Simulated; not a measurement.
# Au4Ba2P8, PBE: a self-consistent calculation at fixed positions

Program: an electronic-structure code (development build), plane waves with its own PAW datasets. The cell is disordered. It was generated, and needn't be a real material.

## Input

Lengths are in Å, energies in eV and positions fractional. Keys for the starting density, mixing and convergence are left out.

```yaml
crystal:
  lattice:
    - [6.749222, 0.148055, -0.742489]
    - [0.257748, 7.18481, -0.804883]
    - [1.207753, 0.140992, 6.618499]
  atoms:
    - { symbol: Au, position: [0.802852, 0.439289, 0.752892] }
    - { symbol: Au, position: [0.496403, 0.690814, 0.98878] }
    - { symbol: Au, position: [0.437238, 0.243347, 0.843664] }
    - { symbol: Au, position: [0.137795, 0.847579, 0.496137] }
    - { symbol: Ba, position: [0.646328, 0.350796, 0.279775] }
    - { symbol: Ba, position: [0.633634, 0.874144, 0.526937] }
    - { symbol: P, position: [0.087674, 0.269281, 0.068922] }
    - { symbol: P, position: [0.339036, 0.010277, 0.2065] }
    - { symbol: P, position: [0.196405, 0.963852, 0.875203] }
    - { symbol: P, position: [0.829179, 0.097453, 0.88562] }
    - { symbol: P, position: [0.356568, 0.551186, 0.645315] }
    - { symbol: P, position: [0.052566, 0.490052, 0.434934] }
    - { symbol: P, position: [0.120255, 0.613407, 0.086427] }
    - { symbol: P, position: [0.956567, 0.934787, 0.16989] }
kpoints:
  mp_grid: { grid: [3, 3, 3], shift: [0.0, 0.5, 0.5] }
magnetization:
  spin_polarized: false
scf:
  occupations: { method: fermi_dirac }
  lower_state_search: "off"
hamiltonian:
  pseudopotentials: { kind: paw }
  xc: pbe
basis:
  ecutwfc: 420
```

## Result

- Free energy: -70540.1116 eV per cell, -5038.5794 eV per atom (its zero depends on the PAW datasets)
- Energy extrapolated to zero smearing: -70539.9852 eV per cell
- Valence electrons: 136
- k-points at the start of the run: 14
- Spin: not polarised

Electrons near each atom are the smooth valence density's integral over a sphere (radii in Å: Au 1.40, Ba 1.40, P 1.39). The spheres may overlap, only waves up to 11 Å⁻¹ are summed, and the values aren't ionic charges.

| Atom | Electrons |
|---|---|
| Au 1 | 17.71 |
| Au 2 | 17.75 |
| Au 3 | 17.76 |
| Au 4 | 17.79 |
| Ba 5 | 7.39 |
| Ba 6 | 7.39 |
| P 7 | 4.37 |
| P 8 | 4.29 |
| P 9 | 4.40 |
| P 10 | 4.34 |
| P 11 | 4.22 |
| P 12 | 4.23 |
| P 13 | 4.21 |
| P 14 | 4.39 |

Long-wave Fourier components of the smooth valence density, as its integral over the cell times exp(-iG·r), in electrons:

| h k l | d, Å | Re | Im |
|---|---|---|---|
| 0 1 0 | 7.189 | -7.23 | 5.37 |
| 1 0 0 | 6.755 | -13.4 | -3.90 |
| 0 0 1 | 6.686 | 10.6 | 21.8 |
| 0 1 -1 | 5.125 | -22.0 | -0.81 |
| 1 1 0 | 5.120 | 18.7 | -12.7 |
| 1 0 1 | 4.947 | -30.7 | -8.15 |
| 1 -1 0 | 4.747 | -6.85 | -22.2 |
| 0 1 1 | 4.695 | 3.91 | -23.8 |
| 1 0 -1 | 4.578 | -14.7 | 11.6 |
| 1 -1 1 | 4.094 | 24.4 | 13.0 |
| 1 1 -1 | 4.072 | -9.58 | -5.37 |
| 1 1 1 | 4.058 | -0.98 | -13.6 |
| 1 -1 -1 | 3.681 | -0.25 | 15.9 |
| 0 2 0 | 3.595 | -10.2 | 17.8 |

This state isn't known to be the ground state.
